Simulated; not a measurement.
# S8Tl4Au2P2, a composed functional: a self-consistent calculation at fixed positions

Program: an electronic-structure code (development build), plane waves with its own PAW datasets. The cell matches entry 4027823 of the Crystallography Open Database, at 0.993 times its volume per atom.

## Input

Lengths are in Å, energies in eV and positions fractional. Keys for the starting density, mixing and convergence are left out.

```yaml
crystal:
  lattice:
    - [6.442833, 0.0, 0.0]
    - [0.0, 6.652307, 0.0]
    - [-0.614119, 0.0, 9.149401]
  atoms:
    - { symbol: S, position: [0.8824, 0.4914, 0.2306] }
    - { symbol: S, position: [0.1176, 0.9914, 0.7694] }
    - { symbol: S, position: [0.1176, 0.5086, 0.7694] }
    - { symbol: S, position: [0.8824, 0.0086, 0.2306] }
    - { symbol: Tl, position: [0.4242, 0.25, 0.15382] }
    - { symbol: Tl, position: [0.5758, 0.75, 0.84618] }
    - { symbol: S, position: [0.302, 0.25, 0.5111] }
    - { symbol: S, position: [0.698, 0.75, 0.4889] }
    - { symbol: Au, position: [0.0, 0.5, 0.0] }
    - { symbol: Au, position: [0.0, 0.0, 0.0] }
    - { symbol: P, position: [0.2843, 0.25, 0.7296] }
    - { symbol: P, position: [0.7157, 0.75, 0.2704] }
    - { symbol: Tl, position: [0.7896, 0.25, 0.54139] }
    - { symbol: Tl, position: [0.2104, 0.75, 0.45861] }
    - { symbol: S, position: [0.5623, 0.25, 0.8456] }
    - { symbol: S, position: [0.4377, 0.75, 0.1544] }
kpoints:
  mp_grid: { grid: [3, 3, 2], shift: [0.0, 0.5, 0.0] }
magnetization:
  spin_polarized: false
scf:
  occupations: { method: fermi_dirac }
  lower_state_search: "off"
hamiltonian:
  pseudopotentials: { kind: paw }
  xc: { exchange: { pbe: 0.36, b88: 0.64 }, correlation: lyp }
basis:
  ecutwfc: 420
```

## Result

- Free energy: -80914.7581 eV per cell, -5057.1724 eV per atom (its zero depends on the PAW datasets)
- Energy extrapolated to zero smearing: -80914.7579 eV per cell
- Valence electrons: 148
- k-points at the start of the run: 8
- Spin: not polarised

Electrons near each atom are the smooth valence density's integral over a sphere (radii in Å: S 1.32, Tl 1.40, Au 1.40, P 1.39). The spheres may overlap, only waves up to 11 Å⁻¹ are summed, and the values aren't ionic charges.

| Atom | Electrons |
|---|---|
| S 1 | 5.55 |
| S 2 | 5.55 |
| S 3 | 5.55 |
| S 4 | 5.55 |
| Tl 5 | 11.15 |
| Tl 6 | 11.15 |
| S 7 | 5.46 |
| S 8 | 5.46 |
| Au 9 | 17.95 |
| Au 10 | 17.95 |
| P 11 | 5.62 |
| P 12 | 5.62 |
| Tl 13 | 11.16 |
| Tl 14 | 11.16 |
| S 15 | 5.46 |
| S 16 | 5.46 |

Long-wave Fourier components of the smooth valence density, as the integral over the cell of the density times exp(-iG·r), in electrons:

| h k l | d, Å | Re | Im |
|---|---|---|---|
| 0 0 1 | 9.149 | 23.0 | 0.00 |
| 1 0 0 | 6.428 | 20.3 | 0.00 |
| 1 0 -1 | 5.434 | 12.9 | 0.00 |
| 0 1 1 | 5.380 | 2.70 | 0.00 |
| 0 1 -1 | 5.380 | -2.70 | 0.00 |
| 1 0 1 | 5.102 | 20.2 | 0.00 |
| 1 1 0 | 4.623 | -0.32 | 0.00 |
| 1 -1 0 | 4.623 | 0.32 | 0.00 |
| 0 0 2 | 4.575 | 23.5 | 0.00 |
| 1 1 -1 | 4.208 | -18.2 | 0.00 |
| 1 -1 -1 | 4.208 | 18.2 | 0.00 |
| 1 1 1 | 4.048 | -5.23 | 0.00 |
| 1 -1 1 | 4.048 | 5.23 | 0.00 |
| 1 0 -2 | 3.851 | 29.4 | 0.00 |

This state isn't known to be the ground state.
